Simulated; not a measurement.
# Sr2Ag2As2, a composed functional: a self-consistent calculation at fixed positions

Program: an electronic-structure code (development build), plane waves with its own PAW datasets. The cell is disordered. It was generated, and needn't be a real material.

## Input

Lengths are in Å, energies in eV and positions fractional. Keys for the starting density, mixing and convergence are left out.

```yaml
crystal:
  lattice:
    - [6.05882, 0.187244, 0.274949]
    - [-0.460592, 4.890856, -0.308566]
    - [-0.044717, 1.652955, 5.493839]
  atoms:
    - { symbol: Sr, position: [0.259848, 0.675616, 0.798879] }
    - { symbol: Sr, position: [0.870527, 0.222143, 0.597853] }
    - { symbol: Ag, position: [0.381164, 0.292939, 0.431032] }
    - { symbol: Ag, position: [0.576044, 0.000856, 0.100004] }
    - { symbol: As, position: [0.024289, 0.132663, 0.107214] }
    - { symbol: As, position: [0.7383, 0.550998, 0.966913] }
kpoints:
  mp_grid: { grid: [3, 4, 3], shift: [0.5, 0.0, 0.5] }
magnetization:
  spin_polarized: false
scf:
  occupations: { method: fermi_dirac }
  lower_state_search: "off"
hamiltonian:
  pseudopotentials: { kind: paw }
  xc: { exchange: { rpbe: 0.7, slater: 0.3 }, correlation: pbe }
basis:
  ecutwfc: 420
```

## Result

- Free energy: -31743.2700 eV per cell, -5290.5450 eV per atom (its zero depends on the PAW datasets)
- Energy extrapolated to zero smearing: -31743.2274 eV per cell
- Valence electrons: 88
- k-points at the start of the run: 19
- Spin: not polarised

Electrons near each atom are the smooth valence density's integral over a sphere (radii in Å: Sr 1.40, Ag 1.40, As 1.40). The spheres may overlap, only waves up to 11 Å⁻¹ are summed, and the values aren't ionic charges.

| Atom | Electrons |
|---|---|
| Sr 1 | 8.05 |
| Sr 2 | 8.08 |
| Ag 3 | 17.99 |
| Ag 4 | 18.00 |
| As 5 | 13.91 |
| As 6 | 13.94 |

Long-wave Fourier components of the smooth valence density, as the integral over the cell of the density times exp(-iG·r), in electrons:

| h k l | d, Å | Re | Im |
|---|---|---|---|
| 1 0 0 | 6.044 | -10.4 | 5.45 |
| 0 0 1 | 5.577 | 17.7 | -10.7 |
| 0 1 0 | 4.779 | 6.30 | -21.6 |
| 1 0 1 | 4.229 | 3.55 | 26.9 |
| 0 1 1 | 4.130 | -4.84 | 0.05 |
| 1 0 -1 | 3.979 | 4.54 | 12.4 |
| 1 -1 0 | 3.899 | 4.37 | 3.32 |
| 1 1 0 | 3.614 | -5.88 | -1.95 |
| 1 -1 -1 | 3.445 | -10.8 | 12.8 |
| 1 1 1 | 3.375 | 0.90 | -7.61 |
| 0 1 -1 | 3.275 | 20.7 | 28.9 |
| 2 0 0 | 3.022 | 3.11 | 3.06 |
| 1 -1 1 | 2.993 | -5.74 | -3.11 |
| 0 0 2 | 2.789 | 20.0 | -8.99 |

This state isn't known to be the ground state.
